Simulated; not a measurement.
# Cr2F6Y2Rh4, PBEsol: a self-consistent calculation at fixed positions

Program: an electronic-structure code (development build), plane waves with its own PAW datasets. The cell is a stack of two films. It was generated, and needn't be a real material.

## Input

Lengths are in Å, energies in eV and positions fractional. Keys for the starting density, mixing and convergence are left out.

```yaml
crystal:
  lattice:
    - [5.328627, -0.12277, 0.005272]
    - [2.55799, 4.429219, 0.085762]
    - [0.00964, 0.175523, 8.79203]
  atoms:
    - { symbol: Cr, position: [0.701801, 0.114724, 0.180569] }
    - { symbol: Cr, position: [0.071367, 0.411578, 0.396013] }
    - { symbol: F, position: [0.670377, 0.794102, 0.062131] }
    - { symbol: F, position: [0.052572, 0.033934, 0.067322] }
    - { symbol: F, position: [0.430684, 0.415835, 0.061649] }
    - { symbol: F, position: [0.769574, 0.356457, 0.296861] }
    - { symbol: F, position: [0.389229, 0.132852, 0.296046] }
    - { symbol: F, position: [0.015257, 0.753965, 0.292844] }
    - { symbol: "Y", position: [0.51433, 0.839054, 0.676325] }
    - { symbol: "Y", position: [0.902434, 0.14719, 0.575595] }
    - { symbol: Rh, position: [0.036075, 0.363551, 0.862088] }
    - { symbol: Rh, position: [0.548814, 0.359857, 0.862953] }
    - { symbol: Rh, position: [0.030901, 0.842043, 0.878527] }
    - { symbol: Rh, position: [0.192762, 0.509168, 0.618963] }
kpoints:
  mp_grid: { grid: [4, 4, 2], shift: [0.0, 0.5, 0.0] }
magnetization:
  spin_polarized: false
scf:
  occupations: { method: fermi_dirac }
  lower_state_search: "off"
hamiltonian:
  pseudopotentials: { kind: paw }
  xc: pbesol
total_charge: 1
basis:
  ecutwfc: 420
```

## Result

- Free energy: -44453.9626 eV per cell, -3175.2830 eV per atom (its zero depends on the PAW datasets)
- Energy extrapolated to zero smearing: -44453.6597 eV per cell
- Valence electrons: 159
- k-points at the start of the run: 16
- Spin: not polarised

Electrons near each atom are the smooth valence density's integral over a sphere (radii in Å: Cr 1.40, F 0.96, Y 1.40, Rh 1.40). The spheres may overlap, only waves up to 11 Å⁻¹ are summed, and the values aren't ionic charges.

| Atom | Electrons |
|---|---|
| Cr 1 | 14.37 |
| Cr 2 | 14.27 |
| F 3 | 6.60 |
| F 4 | 6.68 |
| F 5 | 6.78 |
| F 6 | 6.74 |
| F 7 | 6.71 |
| F 8 | 6.70 |
| Y 9 | 8.88 |
| Y 10 | 9.10 |
| Rh 11 | 16.23 |
| Rh 12 | 16.55 |
| Rh 13 | 16.32 |
| Rh 14 | 16.45 |

Long-wave Fourier components of the smooth valence density, as its integral over the cell times exp(-iG·r), in electrons:

| h k l | d, Å | Re | Im |
|---|---|---|---|
| 0 0 1 | 8.787 | 15.6 | 12.2 |
| 1 0 0 | 4.675 | 23.8 | -1.19 |
| 1 1 0 | 4.487 | 3.45 | 25.9 |
| 0 1 0 | 4.484 | -13.6 | -23.2 |
| 0 0 2 | 4.394 | -10.1 | 13.4 |
| 1 0 -1 | 4.157 | -23.7 | 8.16 |
| 1 0 1 | 4.098 | 6.55 | 17.1 |
| 0 1 1 | 4.058 | 3.48 | -13.7 |
| 1 1 1 | 4.033 | 21.0 | 12.1 |
| 1 1 -1 | 3.961 | 16.3 | 0.83 |
| 0 1 -1 | 3.933 | 19.1 | 15.6 |
| 1 0 -2 | 3.229 | 2.53 | -28.0 |
| 0 1 2 | 3.201 | 6.93 | -13.5 |
| 1 0 2 | 3.175 | 11.6 | 13.8 |

This state isn't known to be the ground state.
